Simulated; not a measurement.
# Cd3Br, PBE: a self-consistent calculation at fixed positions

Program: an electronic-structure code (development build), plane waves with its own PAW datasets. The cell is a known structure type with other elements put in, then strained and with its atoms displaced. It was generated, and needn't be a real material.

## Input

Lengths are in Å, energies in eV and positions fractional. Keys for the starting density, mixing and convergence are left out.

```yaml
crystal:
  lattice:
    - [4.444942, 0.010705, 0.008112]
    - [0.010705, 4.45684, 0.00918]
    - [0.008112, 0.00918, 4.458594]
  atoms:
    - { symbol: Cd, position: [0.989778, 0.491929, 0.499703] }
    - { symbol: Cd, position: [0.50216, 0.991314, 0.499041] }
    - { symbol: Cd, position: [0.503927, 0.500482, 0.983926] }
    - { symbol: Br, position: [0.007333, 0.001706, 0.993856] }
kpoints:
  mp_grid: { grid: [4, 4, 4], shift: [0.0, 0.5, 0.5] }
magnetization:
  spin_polarized: false
scf:
  occupations: { method: gaussian, width: 0.1623 }
  lower_state_search: "off"
hamiltonian:
  pseudopotentials: { kind: paw }
  xc: pbe
basis:
  ecutwfc: 420
```

## Result

- Free energy: -27546.0541 eV per cell, -6886.5135 eV per atom (its zero depends on the PAW datasets)
- Energy extrapolated to zero smearing: -27546.0389 eV per cell
- Valence electrons: 67
- k-points at the start of the run: 32
- Spin: not polarised

Electrons near each atom are the smooth valence density's integral over a sphere (radii in Å: Cd 1.40, Br 1.40). The spheres may overlap, only waves up to 11 Å⁻¹ are summed, and the values aren't ionic charges.

| Atom | Electrons |
|---|---|
| Cd 1 | 18.72 |
| Cd 2 | 18.69 |
| Cd 3 | 18.69 |
| Br 4 | 6.09 |

Long-wave Fourier components of the smooth valence density, as its integral over the cell times exp(-iG·r), in electrons:

| h k l | d, Å | Re | Im |
|---|---|---|---|
| 0 0 1 | 4.458 | -11.9 | 1.70 |
| 0 1 0 | 4.457 | -11.8 | 0.07 |
| 1 0 0 | 4.445 | -11.8 | 1.47 |
| 0 1 1 | 3.159 | -10.6 | -1.39 |
| 1 1 0 | 3.155 | -10.6 | -2.73 |
| 1 0 1 | 3.154 | -10.7 | -2.11 |
| 0 1 -1 | 3.146 | -10.6 | 1.29 |
| 1 0 -1 | 3.142 | -10.6 | 0.34 |
| 1 -1 0 | 3.140 | -10.7 | 0.34 |
| 1 1 1 | 2.582 | 38.0 | 2.80 |
| 1 1 -1 | 2.569 | 37.7 | 0.03 |
| 1 -1 -1 | 2.567 | 37.8 | -2.36 |
| 1 -1 1 | 2.567 | 37.8 | 0.40 |
| 0 0 2 | 2.229 | 32.5 | 2.36 |

This state isn't known to be the ground state.
